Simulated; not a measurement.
# W, a composed functional: a self-consistent calculation at fixed positions

Program: an electronic-structure code (development build), plane waves with its own PAW datasets. The cell matches entry 9006490 of the Crystallography Open Database, at 1.011 times its volume per atom.

## Input

Lengths are in Å, energies in eV and positions fractional. Keys for the starting density, mixing and convergence are left out.

```yaml
crystal:
  lattice:
    - [-1.594467, 1.594467, 1.594467]
    - [1.594467, -1.594467, 1.594467]
    - [1.594467, 1.594467, -1.594467]
  atoms:
    - { symbol: W, position: [0.0, 0.0, 0.0] }
kpoints:
  mp_grid: { grid: [5, 5, 5], shift: [0, 0, 0] }
magnetization:
  spin_polarized: false
scf:
  occupations: { method: fermi_dirac, width: 0.0367 }
hamiltonian:
  pseudopotentials: { kind: paw }
  xc:
    exchange: pbe
    correlation: pbe
    exx: { coeff: 0.247, omega: 0.245 }
basis:
  ecutwfc: 420
```

## Result

The hybrid ran on the mesh above. Its free energy and density were then corrected to a 8×8×8 mesh, by adding the change that a PBE run showed between the two meshes.

- Free energy: -10385.7344 eV per cell, -10385.7344 eV per atom (its zero depends on the PAW datasets)
- Valence electrons: 14
- k-points at the start of the run: 10
- Spin: not polarised

Electrons near each atom are the smooth valence density's integral over a sphere (radii in Å: W 1.40). The spheres may overlap, only waves up to 11 Å⁻¹ are summed, and the values aren't ionic charges.

| Atom | Electrons |
|---|---|
| W 1 | 12.58 |

Long-wave Fourier components of the smooth valence density, as its integral over the cell times exp(-iG·r), in electrons:

| h k l | d, Å | Re | Im |
|---|---|---|---|
| 1 0 -1 | 2.255 | 4.80 | 0.00 |
| 1 -1 0 | 2.255 | 4.80 | 0.00 |
| 0 0 1 | 2.255 | 4.80 | 0.00 |
| 0 1 0 | 2.255 | 4.80 | 0.00 |
| 0 1 -1 | 2.255 | 4.80 | 0.00 |
| 1 0 0 | 2.255 | 4.80 | 0.00 |
| 1 -1 -1 | 1.595 | 2.16 | 0.00 |
| 1 1 -1 | 1.595 | 2.16 | 0.00 |
| 1 -1 1 | 1.595 | 2.16 | 0.00 |
| 1 0 -2 | 1.302 | 1.05 | 0.00 |
| 1 -2 0 | 1.302 | 1.05 | 0.00 |
| 1 -2 1 | 1.302 | 1.05 | 0.00 |
| 2 -1 0 | 1.302 | 1.05 | 0.00 |
| 2 -1 -1 | 1.302 | 1.05 | 0.00 |

This state isn't known to be the ground state.
